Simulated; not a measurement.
# Ba2CaSeB6, PBE: a self-consistent calculation at fixed positions

Program: an electronic-structure code (development build), plane waves with its own PAW datasets. The cell is a known structure type with other elements put in, then strained and with its atoms displaced. It was generated, and needn't be a real material.

## Input

Lengths are in Å, energies in eV and positions fractional. Keys for the starting density, mixing and convergence are left out.

```yaml
crystal:
  lattice:
    - [0.047918, 4.163242, 4.097939]
    - [4.119551, 0.067425, 4.078432]
    - [4.162058, 4.186242, 0.024918]
  atoms:
    - { symbol: Ba, position: [0.251162, 0.225379, 0.276176] }
    - { symbol: Ba, position: [0.733888, 0.760823, 0.73361] }
    - { symbol: Ca, position: [0.983211, 0.995894, 0.000278] }
    - { symbol: Se, position: [0.48772, 0.525636, 0.481257] }
    - { symbol: B, position: [0.72964, 0.258609, 0.268705] }
    - { symbol: B, position: [0.250353, 0.74348, 0.27039] }
    - { symbol: B, position: [0.250231, 0.741469, 0.735872] }
    - { symbol: B, position: [0.721102, 0.28894, 0.725152] }
    - { symbol: B, position: [0.243587, 0.271274, 0.734629] }
    - { symbol: B, position: [0.72647, 0.722987, 0.294477] }
kpoints:
  mp_grid: { grid: [4, 4, 4], shift: [0.5, 0.0, 0.0] }
magnetization:
  spin_polarized: false
scf:
  occupations: { method: fermi_dirac }
  lower_state_search: "off"
hamiltonian:
  pseudopotentials: { kind: paw }
  xc: pbe
basis:
  ecutwfc: 420
```

## Result

- Free energy: -20100.9826 eV per cell, -2010.0983 eV per atom (its zero depends on the PAW datasets)
- Energy extrapolated to zero smearing: -20100.9188 eV per cell
- Valence electrons: 64
- k-points at the start of the run: 32
- Spin: not polarised

Electrons near each atom are the smooth valence density's integral over a sphere (radii in Å: Ba 1.40, Ca 1.40, Se 1.40, B 1.15). The spheres may overlap, only waves up to 11 Å⁻¹ are summed, and the values aren't ionic charges.

| Atom | Electrons |
|---|---|
| Ba 1 | 7.62 |
| Ba 2 | 7.62 |
| Ca 3 | 9.56 |
| Se 4 | 16.55 |
| B 5 | 2.68 |
| B 6 | 2.83 |
| B 7 | 2.76 |
| B 8 | 2.68 |
| B 9 | 2.62 |
| B 10 | 3.00 |

Long-wave Fourier components of the smooth valence density, as its integral over the cell times exp(-iG·r), in electrons:

| h k l | d, Å | Re | Im |
|---|---|---|---|
| 1 1 1 | 4.800 | -5.43 | 0.61 |
| 0 0 1 | 4.762 | -8.98 | -1.51 |
| 1 0 0 | 4.727 | -7.06 | -0.30 |
| 0 1 0 | 4.697 | -5.41 | 2.50 |
| 1 0 1 | 4.140 | 12.8 | 2.81 |
| 0 1 1 | 4.116 | 12.8 | -1.10 |
| 1 1 0 | 4.075 | 12.8 | -1.34 |
| 1 1 2 | 2.951 | 20.1 | 2.18 |
| 2 1 1 | 2.920 | 19.8 | 2.91 |
| 1 2 1 | 2.898 | 19.7 | -0.33 |
| 1 0 -1 | 2.894 | 20.0 | 0.18 |
| 0 1 -1 | 2.889 | 19.4 | -2.27 |
| 1 -1 0 | 2.888 | 19.6 | 2.51 |
| 2 1 2 | 2.514 | -5.22 | -1.02 |

This state isn't known to be the ground state.
